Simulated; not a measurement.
# Y2Hg6, PBE with spin-orbit coupling: a self-consistent calculation at fixed positions

Program: an electronic-structure code (development build), plane waves with its own PAW datasets. The cell is strained, with displaced atoms. It was generated, and needn't be a real material.

## Input

Lengths are in Å, energies in eV and positions fractional. Keys for the starting density, mixing and convergence are left out.

```yaml
crystal:
  lattice:
    - [3.231201, 5.363625, 0.29192]
    - [-3.455088, 5.492886, 0.100792]
    - [0.142301, 0.16881, 4.712533]
  atoms:
    - { symbol: "Y", position: [0.32865, 0.334539, 0.262335] }
    - { symbol: "Y", position: [0.636599, 0.713373, 0.747683] }
    - { symbol: Hg, position: [0.843436, 0.830237, 0.250988] }
    - { symbol: Hg, position: [0.175319, 0.689648, 0.709251] }
    - { symbol: Hg, position: [0.356145, 0.840238, 0.250443] }
    - { symbol: Hg, position: [0.179021, 0.151263, 0.710496] }
    - { symbol: Hg, position: [0.82979, 0.350353, 0.268701] }
    - { symbol: Hg, position: [0.646477, 0.18415, 0.72689] }
kpoints:
  mp_grid: { grid: [3, 3, 4], shift: [0.5, 0.0, 0.0] }
magnetization:
  noncollinear: true
  spin_orbit: true
scf:
  occupations: { method: fermi_dirac, width: 0.0274 }
hamiltonian:
  pseudopotentials: { kind: paw_fr }
  xc: pbe
basis:
  ecutwfc: 420
```

## Result

- Free energy: -90824.7192 eV per cell, -11353.0899 eV per atom (its zero depends on the PAW datasets)
- Energy extrapolated to zero smearing: -90824.7152 eV per cell
- Valence electrons: 142
- k-points at the start of the run: 19
- Spin: spinor wavefunctions, with every site's spin moment under 0.01 μB

Electrons near each atom are the smooth valence density's integral over a sphere (radii in Å: Y 1.40, Hg 1.40). The spheres may overlap, only waves up to 11 Å⁻¹ are summed, and the values aren't ionic charges.

| Atom | Electrons |
|---|---|
| Y 1 | 8.98 |
| Y 2 | 9.02 |
| Hg 3 | 18.71 |
| Hg 4 | 18.76 |
| Hg 5 | 18.84 |
| Hg 6 | 18.77 |
| Hg 7 | 18.70 |
| Hg 8 | 18.74 |

Long-wave Fourier components of the smooth valence density, as its integral over the cell times exp(-iG·r), in electrons:

| h k l | d, Å | Re | Im |
|---|---|---|---|
| 0 1 0 | 5.794 | 11.8 | 2.91 |
| 1 0 0 | 5.574 | 2.33 | -2.33 |
| 1 1 0 | 5.414 | 7.02 | -3.25 |
| 0 0 1 | 4.697 | -13.2 | -1.05 |
| 1 0 1 | 3.760 | 14.1 | 0.19 |
| 1 1 1 | 3.685 | -15.9 | 4.39 |
| 0 1 -1 | 3.673 | -13.2 | -1.20 |
| 0 1 1 | 3.625 | 12.6 | 7.16 |
| 1 0 -1 | 3.444 | -18.5 | 6.80 |
| 1 1 -1 | 3.425 | 11.5 | -4.88 |
| 1 -1 0 | 3.336 | -15.8 | -5.26 |
| 1 2 0 | 3.234 | -14.9 | -0.60 |
| 2 1 0 | 3.119 | -14.5 | 1.21 |
| 0 2 0 | 2.897 | -43.1 | 6.20 |

This state isn't known to be the ground state.
